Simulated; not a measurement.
# O3CrDy, a composed functional: a self-consistent calculation at fixed positions

Program: an electronic-structure code (development build), plane waves with its own PAW datasets. The cell is a known structure type with other elements put in, then strained and with its atoms displaced. It was generated, and needn't be a real material.

## Input

Lengths are in Å, energies in eV and positions fractional. Keys for the starting density, mixing and convergence are left out.

```yaml
crystal:
  lattice:
    - [3.834844, -0.001197, 0.043695]
    - [-0.001197, 3.835943, 0.014367]
    - [0.043695, 0.014367, 3.80015]
  atoms:
    - { symbol: O, position: [0.501721, 0.479191, 0.981334] }
    - { symbol: O, position: [0.025992, 0.493097, 0.484262] }
    - { symbol: O, position: [0.492716, 0.002919, 0.496152] }
    - { symbol: Cr, position: [0.485489, 0.491703, 0.471761] }
    - { symbol: Dy, position: [0.999545, 0.008416, 0.008709] }
kpoints:
  mp_grid: { grid: [5, 5, 5], shift: [0.0, 0.0, 0.0] }
magnetization:
  spin_polarized: false
scf:
  occupations: { method: fermi_dirac, width: 0.0662 }
  lower_state_search: "off"
hamiltonian:
  pseudopotentials: { kind: paw }
  xc: { exchange: b88, correlation: vwn5 }
basis:
  ecutwfc: 420
```

## Result

- Free energy: -15853.6287 eV per cell, -3170.7257 eV per atom (its zero depends on the PAW datasets)
- Energy extrapolated to zero smearing: -15853.4863 eV per cell
- Valence electrons: 52
- k-points at the start of the run: 63
- Spin: not polarised

Electrons near each atom are the smooth valence density's integral over a sphere (radii in Å: O 0.95, Cr 1.40, Dy 1.40). The spheres may overlap, only waves up to 11 Å⁻¹ are summed, and the values aren't ionic charges.

| Atom | Electrons |
|---|---|
| O 1 | 5.78 |
| O 2 | 5.79 |
| O 3 | 5.77 |
| Cr 4 | 14.95 |
| Dy 5 | 17.80 |

Long-wave Fourier components of the smooth valence density, as the integral over the cell of the density times exp(-iG·r), in electrons:

| h k l | d, Å | Re | Im |
|---|---|---|---|
| 0 1 0 | 3.836 | -0.98 | -2.32 |
| 1 0 0 | 3.834 | -1.07 | -1.94 |
| 0 0 1 | 3.799 | -0.90 | -2.71 |
| 1 0 1 | 2.730 | 16.0 | 1.83 |
| 1 -1 0 | 2.713 | 16.3 | 1.01 |
| 1 1 0 | 2.711 | 16.1 | 1.55 |
| 0 1 1 | 2.710 | 16.0 | 0.24 |
| 0 1 -1 | 2.689 | 16.1 | -1.18 |
| 1 0 -1 | 2.668 | 16.2 | 1.65 |
| 1 1 1 | 2.229 | 13.3 | -2.46 |
| 1 -1 1 | 2.219 | 13.1 | -1.75 |
| 1 -1 -1 | 2.196 | 12.6 | 0.28 |
| 1 1 -1 | 2.184 | 12.7 | -0.45 |
| 0 2 0 | 1.918 | 23.0 | 0.67 |

A later search on this cell and these settings reached a state 11 meV per atom lower, so the state above isn't the ground state. Spin polarisation was switched off, and a magnetic state may lie much lower.
